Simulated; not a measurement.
# Ge4Pt4Se4, r2SCAN: a self-consistent calculation at fixed positions

Program: an electronic-structure code (development build), plane waves with its own PAW datasets. The cell is a known structure type with other elements put in, at an estimated volume, with no exact symmetry. It was generated, and needn't be a real material.

## Input

Lengths are in Å, energies in eV and positions fractional. Keys for the starting density, mixing and convergence are left out.

```yaml
crystal:
  lattice:
    - [6.23938791, -0.00628598, -0.00754196]
    - [-0.00634584, 6.42241698, 0.06761288]
    - [-0.00751356, 0.06672213, 6.01472892]
  atoms:
    - { symbol: Ge, position: [0.353825, 0.195851, 0.57972] }
    - { symbol: Ge, position: [0.575202, 0.854863, 0.163562] }
    - { symbol: Ge, position: [0.144944, 0.191566, 0.058387] }
    - { symbol: Ge, position: [0.902728, 0.902538, 0.627527] }
    - { symbol: Pt, position: [0.984762, 0.782785, 0.985084] }
    - { symbol: Pt, position: [0.96478, 0.302754, 0.485728] }
    - { symbol: Pt, position: [0.476338, 0.714934, 0.529102] }
    - { symbol: Pt, position: [0.479423, 0.292918, 0.017247] }
    - { symbol: Se, position: [0.604777, 0.382521, 0.347648] }
    - { symbol: Se, position: [0.416295, 0.654892, 0.917774] }
    - { symbol: Se, position: [0.865536, 0.28348, 0.87628] }
    - { symbol: Se, position: [0.149129, 0.631543, 0.336022] }
kpoints:
  mp_grid: { grid: [3, 3, 3], shift: [0.0, 0.0, 0.0] }
magnetization:
  spin_polarized: false
scf:
  occupations: { method: tetrahedron }
  lower_state_search: "off"
hamiltonian:
  pseudopotentials: { kind: paw }
  xc: r2scan
basis:
  ecutwfc: 500
```

## Result

- Free energy: -89270.1914 eV per cell, -7439.1826 eV per atom (its zero depends on the PAW datasets)
- Valence electrons: 192
- k-points at the start of the run: 14
- Spin: not polarised

Electrons near each atom are the smooth valence density's integral over a sphere (radii in Å: Ge 1.40, Pt 1.40, Se 1.40). The spheres may overlap, only waves up to 11 Å⁻¹ are summed, and the values aren't ionic charges.

| Atom | Electrons |
|---|---|
| Ge 1 | 12.77 |
| Ge 2 | 13.04 |
| Ge 3 | 13.39 |
| Ge 4 | 12.79 |
| Pt 5 | 16.96 |
| Pt 6 | 17.10 |
| Pt 7 | 17.16 |
| Pt 8 | 17.44 |
| Se 9 | 15.52 |
| Se 10 | 15.42 |
| Se 11 | 15.41 |
| Se 12 | 15.19 |

Long-wave Fourier components of the smooth valence density, as the integral over the cell of the density times exp(-iG·r), in electrons:

| h k l | d, Å | Re | Im |
|---|---|---|---|
| 0 1 0 | 6.421 | -14.5 | -6.88 |
| 1 0 0 | 6.239 | -6.59 | -5.60 |
| 0 0 1 | 6.014 | 5.65 | -5.82 |
| 1 -1 0 | 4.479 | 8.65 | 12.8 |
| 1 1 0 | 4.471 | 18.9 | -1.86 |
| 0 1 1 | 4.438 | 8.73 | 11.5 |
| 0 1 -1 | 4.343 | 3.52 | -11.5 |
| 1 0 -1 | 4.335 | 4.26 | -12.6 |
| 1 0 1 | 4.325 | -5.61 | 9.18 |
| 1 -1 -1 | 3.622 | 14.4 | -20.2 |
| 1 1 1 | 3.611 | 8.46 | 17.6 |
| 1 1 -1 | 3.565 | -2.96 | 2.86 |
| 1 -1 1 | 3.564 | 2.81 | 0.96 |
| 0 2 0 | 3.211 | -68.5 | 12.8 |

This state isn't known to be the ground state.
